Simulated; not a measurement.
# Ba3In2O6, PBE: a self-consistent calculation at fixed positions

Program: an electronic-structure code (development build), plane waves with its own PAW datasets. The cell is a slab in vacuum. It was generated, and needn't be a real material.

## Input

Lengths are in Å, energies in eV and positions fractional. Keys for the starting density, mixing and convergence are left out.

```yaml
crystal:
  lattice:
    - [11.918588, 0.0, 0.0]
    - [-0.753387, -4.179462, 0.0]
    - [0.0, 0.0, 13.762756]
  atoms:
    - { symbol: Ba, position: [0.021499, 0.506586, 0.144044] }
    - { symbol: Ba, position: [0.387133, 0.669716, 0.099029] }
    - { symbol: Ba, position: [0.672456, 0.336969, 0.209627] }
    - { symbol: In, position: [0.80453, 0.901696, 0.033646] }
    - { symbol: In, position: [0.271791, 0.124968, 0.275917] }
    - { symbol: O, position: [0.873935, 0.934993, 0.182005] }
    - { symbol: O, position: [0.83621, 0.370088, 0.027369] }
    - { symbol: O, position: [0.178208, 0.123739, 0.127538] }
    - { symbol: O, position: [0.216771, 0.586347, 0.278954] }
    - { symbol: O, position: [0.6095, 0.801172, 0.063034] }
    - { symbol: O, position: [0.456647, 0.188077, 0.232314] }
kpoints:
  mp_grid: { grid: [2, 4, 1], shift: [0.5, 0.0, 0.0] }
magnetization:
  spin_polarized: false
scf:
  occupations: { method: fermi_dirac }
  lower_state_search: "off"
hamiltonian:
  pseudopotentials: { kind: paw }
  xc: pbe
basis:
  ecutwfc: 420
```

## Result

- Free energy: -32451.9254 eV per cell, -2950.1750 eV per atom (its zero depends on the PAW datasets)
- Energy extrapolated to zero smearing: -32451.9200 eV per cell
- Valence electrons: 92
- k-points at the start of the run: 4
- Spin: not polarised

Electrons near each atom are the smooth valence density's integral over a sphere (radii in Å: Ba 1.40, In 1.40, O 0.95). The spheres may overlap, only waves up to 11 Å⁻¹ are summed, and the values aren't ionic charges.

| Atom | Electrons |
|---|---|
| Ba 1 | 7.36 |
| Ba 2 | 7.32 |
| Ba 3 | 7.32 |
| In 4 | 11.51 |
| In 5 | 11.32 |
| O 6 | 5.52 |
| O 7 | 5.59 |
| O 8 | 5.48 |
| O 9 | 5.49 |
| O 10 | 5.47 |
| O 11 | 5.52 |

Long-wave Fourier components of the smooth valence density, as its integral over the cell times exp(-iG·r), in electrons:

| h k l | d, Å | Re | Im |
|---|---|---|---|
| 0 0 1 | 13.763 | 43.7 | -61.9 |
| 1 0 0 | 11.729 | 1.10 | 0.62 |
| 1 0 1 | 8.927 | -6.71 | 19.0 |
| 1 0 -1 | 8.927 | 15.9 | 15.4 |
| 0 0 2 | 6.881 | -12.3 | -35.7 |
| 1 0 2 | 5.935 | 14.6 | 20.4 |
| 1 0 -2 | 5.935 | -3.78 | 28.2 |
| 2 0 0 | 5.865 | -20.2 | 10.2 |
| 2 0 1 | 5.395 | -2.36 | 20.9 |
| 2 0 -1 | 5.395 | -7.86 | -4.01 |
| 0 0 3 | 4.588 | -0.58 | -1.18 |
| 2 0 2 | 4.464 | 4.59 | 2.10 |
| 2 0 -2 | 4.464 | 0.04 | 9.49 |
| 1 0 3 | 4.272 | 10.6 | -1.12 |

This state isn't known to be the ground state.
